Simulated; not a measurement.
# O8Zn2Ag4In2, PBE: a self-consistent calculation at fixed positions

Program: an electronic-structure code (development build), plane waves with its own PAW datasets. The cell is a known structure type with other elements put in, at an estimated volume. It was generated, and needn't be a real material.

## Input

Lengths are in Å, energies in eV and positions fractional. Keys for the starting density, mixing and convergence are left out.

```yaml
crystal:
  lattice:
    - [7.350893, 0.0, 0.0]
    - [0.0, 5.786505, 0.0]
    - [0.024357, 0.0, 5.673694]
  atoms:
    - { symbol: O, position: [0.265, 0.773, 0.337] }
    - { symbol: O, position: [0.765, 0.227, 0.837] }
    - { symbol: Zn, position: [0.014, 0.189, 0.004] }
    - { symbol: Zn, position: [0.514, 0.811, 0.504] }
    - { symbol: O, position: [0.737, 0.647, 0.427] }
    - { symbol: O, position: [0.237, 0.353, 0.927] }
    - { symbol: O, position: [0.537, 0.109, 0.391] }
    - { symbol: O, position: [0.037, 0.891, 0.891] }
    - { symbol: Ag, position: [0.75, 0.698, 0.0] }
    - { symbol: Ag, position: [0.25, 0.302, 0.5] }
    - { symbol: In, position: [0.261, 0.684, 0.001] }
    - { symbol: In, position: [0.761, 0.316, 0.501] }
    - { symbol: O, position: [0.927, 0.167, 0.334] }
    - { symbol: O, position: [0.427, 0.833, 0.834] }
    - { symbol: Ag, position: [0.501, 0.199, 0.012] }
    - { symbol: Ag, position: [0.001, 0.801, 0.512] }
kpoints:
  mp_grid: { grid: [3, 3, 3], shift: [0.0, 0.5, 0.0] }
magnetization:
  spin_polarized: false
scf:
  occupations: { method: fermi_dirac, width: 0.0612 }
  lower_state_search: "off"
hamiltonian:
  pseudopotentials: { kind: paw }
  xc: pbe
basis:
  ecutwfc: 420
```

## Result

- Free energy: -52722.8173 eV per cell, -3295.1761 eV per atom (its zero depends on the PAW datasets)
- Energy extrapolated to zero smearing: -52722.7283 eV per cell
- Valence electrons: 174
- k-points at the start of the run: 10
- Spin: not polarised

Electrons near each atom are the smooth valence density's integral over a sphere (radii in Å: O 0.95, Zn 1.40, Ag 1.40, In 1.40). The spheres may overlap, only waves up to 11 Å⁻¹ are summed, and the values aren't ionic charges.

| Atom | Electrons |
|---|---|
| O 1 | 5.60 |
| O 2 | 5.60 |
| Zn 3 | 11.90 |
| Zn 4 | 11.90 |
| O 5 | 5.65 |
| O 6 | 5.65 |
| O 7 | 5.61 |
| O 8 | 5.61 |
| Ag 9 | 17.76 |
| Ag 10 | 17.76 |
| In 11 | 12.43 |
| In 12 | 12.43 |
| O 13 | 5.75 |
| O 14 | 5.75 |
| Ag 15 | 17.98 |
| Ag 16 | 17.98 |

Long-wave Fourier components of the smooth valence density, as its integral over the cell times exp(-iG·r), in electrons:

| h k l | d, Å | Re | Im |
|---|---|---|---|
| 0 1 0 | 5.787 | 8.29 | 0.00 |
| 1 1 0 | 4.547 | -5.38 | 6.56 |
| 1 -1 0 | 4.547 | 5.38 | -6.56 |
| 1 0 1 | 4.501 | -6.98 | 3.25 |
| 1 0 -1 | 4.482 | -9.22 | 0.55 |
| 0 1 1 | 4.051 | -2.04 | -3.86 |
| 0 1 -1 | 4.051 | 2.04 | -3.86 |
| 2 0 0 | 3.675 | -3.92 | 2.56 |
| 1 1 1 | 3.553 | 0.87 | 2.12 |
| 1 -1 1 | 3.553 | 0.87 | 2.12 |
| 1 1 -1 | 3.543 | 2.39 | -0.40 |
| 1 -1 -1 | 3.543 | 2.39 | -0.40 |
| 2 1 0 | 3.103 | 42.2 | -0.44 |
| 2 -1 0 | 3.103 | 42.2 | -0.44 |

This state isn't known to be the ground state.
